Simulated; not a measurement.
# BaTm2NiBr5, PBE: a self-consistent calculation at fixed positions

Program: an electronic-structure code (development build), plane waves with its own PAW datasets. The cell is a known structure type with other elements put in, then strained and with its atoms displaced. It was generated, and needn't be a real material.

## Input

Lengths are in Å, energies in eV and positions fractional. Keys for the starting density, mixing and convergence are left out.

```yaml
crystal:
  lattice:
    - [-0.030251, 7.183826, -0.114283]
    - [4.677691, -0.019834, -0.065233]
    - [2.421498, 3.694309, -7.19259]
  atoms:
    - { symbol: Ba, position: [0.503113, 0.931937, 0.025032] }
    - { symbol: Tm, position: [0.147297, 0.227061, 0.617211] }
    - { symbol: Tm, position: [0.814927, 0.826217, 0.427555] }
    - { symbol: Ni, position: [0.003892, 0.506309, 0.985739] }
    - { symbol: Br, position: [0.394748, 0.687867, 0.654621] }
    - { symbol: Br, position: [0.889451, 0.634393, 0.710257] }
    - { symbol: Br, position: [0.62999, 0.383758, 0.283595] }
    - { symbol: Br, position: [0.075249, 0.29903, 0.287715] }
    - { symbol: Br, position: [0.990868, 0.02495, 0.006615] }
kpoints:
  mp_grid: { grid: [3, 4, 3], shift: [0.5, 0.0, 0.0] }
magnetization:
  spin_polarized: false
scf:
  occupations: { method: fermi_dirac }
  lower_state_search: "off"
hamiltonian:
  pseudopotentials: { kind: paw }
  xc: pbe
basis:
  ecutwfc: 420
```

## Result

- Free energy: -51537.2900 eV per cell, -5726.3656 eV per atom (its zero depends on the PAW datasets)
- Energy extrapolated to zero smearing: -51536.9562 eV per cell
- Valence electrons: 109
- k-points at the start of the run: 19
- Spin: not polarised

Electrons near each atom are the smooth valence density's integral over a sphere (radii in Å: Ba 1.40, Tm 1.40, Ni 1.38, Br 1.40). The spheres may overlap, only waves up to 11 Å⁻¹ are summed, and the values aren't ionic charges.

| Atom | Electrons |
|---|---|
| Ba 1 | 7.33 |
| Tm 2 | 20.98 |
| Tm 3 | 21.15 |
| Ni 4 | 17.70 |
| Br 5 | 6.19 |
| Br 6 | 6.29 |
| Br 7 | 6.17 |
| Br 8 | 6.26 |
| Br 9 | 6.38 |

Long-wave Fourier components of the smooth valence density, as its integral over the cell times exp(-iG·r), in electrons:

| h k l | d, Å | Re | Im |
|---|---|---|---|
| 0 0 1 | 7.098 | -11.4 | 3.99 |
| 1 0 1 | 6.492 | 20.1 | 2.69 |
| 1 0 0 | 6.327 | 36.8 | 4.27 |
| 0 1 1 | 4.479 | -7.18 | -4.72 |
| 0 1 0 | 4.405 | -4.38 | 0.57 |
| 1 0 2 | 4.011 | -11.4 | 7.21 |
| 1 -1 0 | 3.935 | 17.8 | 12.7 |
| 1 1 1 | 3.902 | 15.1 | -9.23 |
| 1 0 -1 | 3.895 | -16.9 | -9.36 |
| 2 0 1 | 3.591 | 39.3 | 0.98 |
| 0 0 2 | 3.549 | 23.4 | -4.64 |
| 1 1 2 | 3.480 | -44.8 | 9.59 |
| 1 -1 -1 | 3.450 | -36.6 | -6.06 |
| 1 -1 1 | 3.433 | -44.8 | -5.83 |

This state isn't known to be the ground state.
